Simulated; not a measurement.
# Co2Pt4Cr2, PBE: a self-consistent calculation at fixed positions

Program: an electronic-structure code (development build), plane waves with its own PAW datasets. The cell is strained, with displaced atoms. It was generated, and needn't be a real material.

## Input

Lengths are in Å, energies in eV and positions fractional. Keys for the starting density, mixing and convergence are left out.

```yaml
crystal:
  lattice:
    - [3.782559, -0.057584, -0.010895]
    - [-0.057584, 3.750619, 0.044106]
    - [-0.021374, 0.086526, 7.135904]
  atoms:
    - { symbol: Co, position: [0.543205, 0.570124, 0.025357] }
    - { symbol: Co, position: [0.561885, 0.454934, 0.52137] }
    - { symbol: Pt, position: [0.028739, 0.457076, 0.24445] }
    - { symbol: Pt, position: [0.006579, 0.500178, 0.766198] }
    - { symbol: Pt, position: [0.517786, 0.027883, 0.249035] }
    - { symbol: Pt, position: [0.52574, 0.003571, 0.761919] }
    - { symbol: Cr, position: [0.082498, 0.027236, 0.988639] }
    - { symbol: Cr, position: [0.981007, 0.991994, 0.525252] }
kpoints:
  mp_grid: { grid: [5, 5, 3], shift: [0.5, 0.0, 0.5] }
magnetization:
  spin_polarized: false
scf:
  occupations: { method: cold, width: 0.0665 }
  lower_state_search: "off"
hamiltonian:
  pseudopotentials: { kind: paw }
  xc: pbe
basis:
  ecutwfc: 420
```

## Result

- Free energy: -67097.7570 eV per cell, -8387.2196 eV per atom (its zero depends on the PAW datasets)
- Energy extrapolated to zero smearing: -67097.7564 eV per cell
- Valence electrons: 134
- k-points at the start of the run: 38
- Spin: not polarised

Electrons near each atom are the smooth valence density's integral over a sphere (radii in Å: Co 1.39, Pt 1.40, Cr 1.40). The spheres may overlap, only waves up to 11 Å⁻¹ are summed, and the values aren't ionic charges.

| Atom | Electrons |
|---|---|
| Co 1 | 17.34 |
| Co 2 | 17.15 |
| Pt 3 | 17.41 |
| Pt 4 | 17.50 |
| Pt 5 | 17.43 |
| Pt 6 | 17.53 |
| Cr 7 | 14.13 |
| Cr 8 | 13.82 |

Long-wave Fourier components of the smooth valence density, as its integral over the cell times exp(-iG·r), in electrons:

| h k l | d, Å | Re | Im |
|---|---|---|---|
| 0 0 1 | 7.134 | 3.62 | 2.42 |
| 1 0 0 | 3.781 | -6.39 | 5.68 |
| 0 1 0 | 3.748 | -4.51 | -5.19 |
| 0 0 2 | 3.567 | -3.00 | -6.33 |
| 0 1 1 | 3.351 | -3.44 | 9.23 |
| 1 0 -1 | 3.348 | 1.24 | -10.5 |
| 1 0 1 | 3.334 | -3.11 | -4.81 |
| 0 1 -1 | 3.286 | 3.59 | 4.69 |
| 1 -1 0 | 2.704 | 0.02 | -2.39 |
| 1 1 0 | 2.622 | -1.72 | -8.94 |
| 0 1 2 | 2.615 | -3.95 | 9.74 |
| 1 0 -2 | 2.602 | -8.55 | -1.20 |
| 1 0 2 | 2.588 | -2.88 | 8.33 |
| 0 1 -2 | 2.554 | -5.66 | -0.02 |

This state isn't known to be the ground state.
